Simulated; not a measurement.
# S4CdAl2, r2SCAN: a self-consistent calculation at fixed positions

Program: an electronic-structure code (development build), plane waves with its own PAW datasets. The cell matches entry 1537364 of the Crystallography Open Database, at 0.996 times its volume per atom.

## Input

Lengths are in Å, energies in eV and positions fractional. Keys for the starting density, mixing and convergence are left out.

```yaml
crystal:
  lattice:
    - [0.0, 5.556045, 0.0]
    - [5.556045, 0.0, 0.0]
    - [2.778022, 2.778022, -5.152622]
  atoms:
    - { symbol: S, position: [0.37, 0.38, 0.74] }
    - { symbol: S, position: [0.62, 0.11, 0.26] }
    - { symbol: S, position: [0.89, 0.88, 0.74] }
    - { symbol: S, position: [0.12, 0.63, 0.26] }
    - { symbol: Cd, position: [0.5, 0.5, 0.0] }
    - { symbol: Al, position: [0.75, 0.25, 0.5] }
    - { symbol: Al, position: [0.0, 0.0, 0.0] }
kpoints:
  mp_grid: { grid: [4, 4, 4], shift: [0.0, 0.0, 0.0] }
magnetization:
  spin_polarized: false
scf:
  occupations: { method: fermi_dirac }
  lower_state_search: "off"
hamiltonian:
  pseudopotentials: { kind: paw }
  xc: r2scan
basis:
  ecutwfc: 500
```

## Result

- Free energy: -12979.7542 eV per cell, -1854.2506 eV per atom (its zero depends on the PAW datasets)
- Energy extrapolated to zero smearing: -12979.7542 eV per cell
- Valence electrons: 50
- k-points at the start of the run: 14
- Spin: not polarised

Electrons near each atom are the smooth valence density's integral over a sphere (radii in Å: S 1.32, Cd 1.40, Al 1.40). The spheres may overlap, only waves up to 11 Å⁻¹ are summed, and the values aren't ionic charges.

| Atom | Electrons |
|---|---|
| S 1 | 5.44 |
| S 2 | 5.44 |
| S 3 | 5.44 |
| S 4 | 5.44 |
| Cd 5 | 18.98 |
| Al 6 | 2.15 |
| Al 7 | 2.16 |

Long-wave Fourier components of the smooth valence density, as its integral over the cell times exp(-iG·r), in electrons:

| h k l | d, Å | Re | Im |
|---|---|---|---|
| 0 0 1 | 5.153 | 15.9 | 0.00 |
| 0 1 0 | 4.891 | -15.0 | -0.99 |
| 0 1 1 | 4.891 | -15.0 | 0.99 |
| 1 0 0 | 4.891 | -15.0 | 0.99 |
| 1 0 1 | 4.891 | -15.0 | -0.99 |
| 1 1 1 | 3.929 | 15.4 | 0.00 |
| 1 -1 0 | 3.929 | 15.4 | 0.00 |
| 1 -1 -1 | 3.124 | 14.8 | -11.4 |
| 1 1 0 | 3.124 | 14.8 | 11.4 |
| 1 1 2 | 3.124 | 14.8 | -11.4 |
| 1 -1 1 | 3.124 | 14.8 | 11.4 |
| 0 1 2 | 2.922 | -13.1 | -0.41 |
| 0 1 -1 | 2.922 | -13.1 | 0.41 |
| 1 0 -1 | 2.922 | -13.1 | -0.41 |

This state isn't known to be the ground state.
